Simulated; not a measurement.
# LaSi2IrB, r2SCAN: a self-consistent calculation at fixed positions

Program: an electronic-structure code (development build), plane waves with its own PAW datasets. The cell is a crystal's, with a point defect. It was generated, and needn't be a real material.

## Input

Lengths are in Å, energies in eV and positions fractional. Keys for the starting density, mixing and convergence are left out.

```yaml
crystal:
  lattice:
    - [-0.028773, 4.24225, -0.007575]
    - [4.184567, -0.028773, -0.074072]
    - [2.162999, 2.115442, -4.805706]
  atoms:
    - { symbol: La, position: [0.019111, 0.014951, 0.995804] }
    - { symbol: Si, position: [0.761546, 0.257287, 0.484212] }
    - { symbol: Si, position: [0.270313, 0.76082, 0.46966] }
    - { symbol: Ir, position: [0.671861, 0.675151, 0.689329] }
    - { symbol: B, position: [0.429171, 0.428834, 0.173768] }
kpoints:
  mp_grid: { grid: [5, 5, 4], shift: [0.5, 0.0, 0.0] }
magnetization:
  spin_polarized: false
scf:
  occupations: { method: fermi_dirac }
  lower_state_search: "off"
hamiltonian:
  pseudopotentials: { kind: paw }
  xc: r2scan
basis:
  ecutwfc: 500
```

## Result

- Free energy: -19650.7152 eV per cell, -3930.1430 eV per atom (its zero depends on the PAW datasets)
- Energy extrapolated to zero smearing: -19650.6891 eV per cell
- Valence electrons: 39
- k-points at the start of the run: 51
- Spin: not polarised

Electrons near each atom are the smooth valence density's integral over a sphere (radii in Å: La 1.40, Si 1.40, Ir 1.40, B 1.15). The spheres may overlap, only waves up to 11 Å⁻¹ are summed, and the values aren't ionic charges.

| Atom | Electrons |
|---|---|
| La 1 | 8.25 |
| Si 2 | 3.78 |
| Si 3 | 3.63 |
| Ir 4 | 16.50 |
| B 5 | 2.45 |

Long-wave Fourier components of the smooth valence density, as its integral over the cell times exp(-iG·r), in electrons:

| h k l | d, Å | Re | Im |
|---|---|---|---|
| 0 0 1 | 4.763 | -1.74 | 10.2 |
| 1 0 1 | 3.881 | -3.74 | -8.87 |
| 0 1 1 | 3.881 | -3.73 | -8.53 |
| 1 0 0 | 3.869 | -1.85 | 9.39 |
| 0 1 0 | 3.780 | -1.49 | 9.52 |
| 1 -1 0 | 2.999 | 13.1 | 0.21 |
| 1 1 1 | 2.958 | 12.6 | -3.23 |
| 0 1 2 | 2.573 | 10.9 | -1.91 |
| 1 -1 -1 | 2.564 | 1.53 | -7.30 |
| 1 0 2 | 2.547 | 11.0 | -1.74 |
| 1 1 2 | 2.545 | 2.92 | 6.94 |
| 1 0 -1 | 2.537 | 11.0 | -0.57 |
| 1 -1 1 | 2.512 | 0.98 | 6.72 |
| 0 1 -1 | 2.487 | 10.5 | -0.59 |

This state isn't known to be the ground state.
